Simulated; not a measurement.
# Pt2H8K4, PBE: a self-consistent calculation at fixed positions

Program: an electronic-structure code (development build), plane waves with its own PAW datasets. The cell is a slab in vacuum. It was generated, and needn't be a real material.

## Input

Lengths are in Å, energies in eV and positions fractional. Keys for the starting density, mixing and convergence are left out.

```yaml
crystal:
  lattice:
    - [5.598469, 0.0, 0.0]
    - [-0.105053, -5.572007, 0.0]
    - [0.0, 0.0, 19.62718]
  atoms:
    - { symbol: Pt, position: [0.993893, 0.009072, 0.246005] }
    - { symbol: Pt, position: [0.503278, 0.500837, 0.042707] }
    - { symbol: H, position: [0.193006, 0.227255, 0.248275] }
    - { symbol: H, position: [0.70236, 0.299146, 0.038809] }
    - { symbol: H, position: [0.804948, 0.802693, 0.243915] }
    - { symbol: H, position: [0.302828, 0.71493, 0.041675] }
    - { symbol: H, position: [0.998451, 0.000125, 0.327718] }
    - { symbol: H, position: [0.488845, 0.507987, 0.119478] }
    - { symbol: H, position: [0.492695, 0.500056, 0.373655] }
    - { symbol: H, position: [0.987646, 0.999631, 0.169405] }
    - { symbol: K, position: [0.500374, 0.992699, 0.354394] }
    - { symbol: K, position: [0.500662, 0.991271, 0.142098] }
    - { symbol: K, position: [0.993188, 0.511394, 0.35286] }
    - { symbol: K, position: [0.007457, 0.493901, 0.14667] }
kpoints:
  mp_grid: { grid: [3, 3, 1], shift: [0.0, 0.5, 0.0] }
magnetization:
  spin_polarized: false
scf:
  occupations: { method: fermi_dirac, width: 0.1093 }
  lower_state_search: "off"
hamiltonian:
  pseudopotentials: { kind: paw }
  xc: pbe
basis:
  ecutwfc: 420
```

## Result

- Free energy: -31326.4158 eV per cell, -2237.6011 eV per atom (its zero depends on the PAW datasets)
- Energy extrapolated to zero smearing: -31326.4156 eV per cell
- Valence electrons: 80
- k-points at the start of the run: 5
- Spin: not polarised

Electrons near each atom are the smooth valence density's integral over a sphere (radii in Å: Pt 1.40, H 0.66, K 1.40). The spheres may overlap, only waves up to 11 Å⁻¹ are summed, and the values aren't ionic charges.

| Atom | Electrons |
|---|---|
| Pt 1 | 17.60 |
| Pt 2 | 17.26 |
| H 3 | 0.72 |
| H 4 | 0.73 |
| H 5 | 0.77 |
| H 6 | 0.70 |
| H 7 | 0.74 |
| H 8 | 0.76 |
| H 9 | 0.59 |
| H 10 | 0.81 |
| K 11 | 7.81 |
| K 12 | 7.83 |
| K 13 | 7.82 |
| K 14 | 7.84 |

Long-wave Fourier components of the smooth valence density, as its integral over the cell times exp(-iG·r), in electrons:

| h k l | d, Å | Re | Im |
|---|---|---|---|
| 0 0 1 | 19.627 | 19.9 | -56.1 |
| 0 0 2 | 9.814 | -12.2 | -10.7 |
| 0 0 3 | 6.542 | 11.9 | -8.22 |
| 1 0 0 | 5.598 | 0.05 | 0.89 |
| 0 1 0 | 5.572 | -0.08 | 0.16 |
| 1 0 1 | 5.383 | -14.0 | -12.2 |
| 1 0 -1 | 5.383 | -15.3 | 12.2 |
| 0 1 1 | 5.360 | -14.4 | -11.9 |
| 0 1 -1 | 5.360 | -14.2 | 11.3 |
| 0 0 4 | 4.907 | -2.18 | -14.1 |
| 1 0 2 | 4.862 | -30.4 | 6.53 |
| 1 0 -2 | 4.862 | -29.8 | -7.21 |
| 0 1 2 | 4.845 | -29.3 | 7.46 |
| 0 1 -2 | 4.845 | -28.2 | -5.96 |

This state isn't known to be the ground state.
